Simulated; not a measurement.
# CuBr3, PBE: a self-consistent calculation at fixed positions

Program: an electronic-structure code (development build), plane waves with its own PAW datasets. The system is an isolated atom, molecule or cluster in a periodic box.

## Input

Lengths are in Å, energies in eV and positions fractional. Keys for the starting density, mixing and convergence are left out.

```yaml
crystal:
  lattice:
    - [14.352264, 0.0, 0.0]
    - [0.0, 14.352264, 0.0]
    - [0.0, 0.0, 14.352264]
  atoms:
    - { symbol: Cu, position: [0.5, 0.5, 0.5] }
    - { symbol: Br, position: [0.660822981, 0.5, 0.5] }
    - { symbol: Br, position: [0.419588509, 0.639276787, 0.5] }
    - { symbol: Br, position: [0.419588509, 0.360723213, 0.5] }
kpoints:
  mp_grid: { grid: [1, 1, 1], shift: [0.0, 0.0, 0.0] }
magnetization:
  spin_polarized: false
scf:
  occupations: { method: fermi_dirac }
  lower_state_search: "off"
hamiltonian:
  pseudopotentials: { kind: paw }
  xc: pbe
basis:
  ecutwfc: 420
```

## Result

- Free energy: -14974.4576 eV per cell, -3743.6144 eV per atom (its zero depends on the PAW datasets)
- Energy extrapolated to zero smearing: -14974.2746 eV per cell
- Valence electrons: 40
- k-points at the start of the run: 1
- Spin: not polarised

Electrons near each atom are the smooth valence density's integral over a sphere (radii in Å: Cu 1.40, Br 1.40). The spheres may overlap, only waves up to 11 Å⁻¹ are summed, and the values aren't ionic charges.

| Atom | Electrons |
|---|---|
| Cu 1 | 18.47 |
| Br 2 | 5.95 |
| Br 3 | 5.95 |
| Br 4 | 5.95 |

Long-wave Fourier components of the smooth valence density, as its integral over the cell times exp(-iG·r), in electrons:

| h k l | d, Å | Re | Im |
|---|---|---|---|
| 0 0 1 | 14.352 | -38.9 | 0.00 |
| 0 1 0 | 14.352 | -34.0 | 0.00 |
| 1 0 0 | 14.352 | -34.0 | -0.81 |
| 0 1 1 | 10.149 | 33.1 | 0.00 |
| 0 1 -1 | 10.149 | 33.1 | 0.00 |
| 1 0 1 | 10.149 | 33.1 | 0.77 |
| 1 0 -1 | 10.149 | 33.1 | 0.77 |
| 1 1 0 | 10.149 | 29.1 | -1.45 |
| 1 -1 0 | 10.149 | 29.1 | -1.45 |
| 1 1 1 | 8.286 | -28.4 | 1.39 |
| 1 1 -1 | 8.286 | -28.4 | 1.39 |
| 1 -1 1 | 8.286 | -28.4 | 1.39 |
| 1 -1 -1 | 8.286 | -28.4 | 1.39 |
| 0 0 2 | 7.176 | 35.7 | 0.00 |

This state isn't known to be the ground state.
